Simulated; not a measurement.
# MgSe, PBE with spin-orbit coupling: a self-consistent calculation at fixed positions

Program: an electronic-structure code (development build), plane waves with its own PAW datasets. The cell is a known structure type with other elements put in, at an estimated volume. It was generated, and needn't be a real material.

## Input

Lengths are in Å, energies in eV and positions fractional. Keys for the starting density, mixing and convergence are left out.

```yaml
crystal:
  lattice:
    - [0.0, 2.757249, 2.757249]
    - [2.757249, 0.0, 2.757249]
    - [2.757249, 2.757249, 0.0]
  atoms:
    - { symbol: Mg, position: [0.0, 0.0, 0.0] }
    - { symbol: Se, position: [0.5, 0.5, 0.5] }
kpoints:
  mp_grid: { grid: [6, 6, 6], shift: [0.0, 0.0, 0.0] }
magnetization:
  noncollinear: true
  spin_orbit: true
scf:
  occupations: { method: gaussian, width: 0.27 }
hamiltonian:
  pseudopotentials: { kind: paw_fr }
  xc: pbe
basis:
  ecutwfc: 420
```

## Result

- Free energy: -7395.5624 eV per cell, -3697.7812 eV per atom (its zero depends on the PAW datasets)
- Energy extrapolated to zero smearing: -7395.5624 eV per cell
- Valence electrons: 26
- k-points at the start of the run: 16
- Spin: spinor wavefunctions, with every site's spin moment under 0.01 μB

Electrons near each atom are the smooth valence density's integral over a sphere (radii in Å: Mg 1.40, Se 1.40). The spheres may overlap, only waves up to 11 Å⁻¹ are summed, and the values aren't ionic charges.

| Atom | Electrons |
|---|---|
| Mg 1 | 8.83 |
| Se 2 | 15.15 |

Long-wave Fourier components of the smooth valence density, as its integral over the cell times exp(-iG·r), in electrons:

| h k l | d, Å | Re | Im |
|---|---|---|---|
| 0 0 1 | 3.184 | -4.16 | 0.00 |
| 0 1 0 | 3.184 | -4.16 | 0.00 |
| 1 0 0 | 3.184 | -4.16 | 0.00 |
| 1 1 1 | 3.184 | -4.16 | 0.00 |
| 0 1 1 | 2.757 | 17.1 | 0.00 |
| 1 0 1 | 2.757 | 17.1 | 0.00 |
| 1 1 0 | 2.757 | 17.1 | 0.00 |
| 0 1 -1 | 1.950 | 13.2 | 0.00 |
| 1 0 -1 | 1.950 | 13.2 | 0.00 |
| 1 1 2 | 1.950 | 13.2 | 0.00 |
| 1 2 1 | 1.950 | 13.2 | 0.00 |
| 1 -1 0 | 1.950 | 13.2 | 0.00 |
| 2 1 1 | 1.950 | 13.2 | 0.00 |
| 0 1 2 | 1.663 | -1.26 | 0.00 |

This state isn't known to be the ground state.
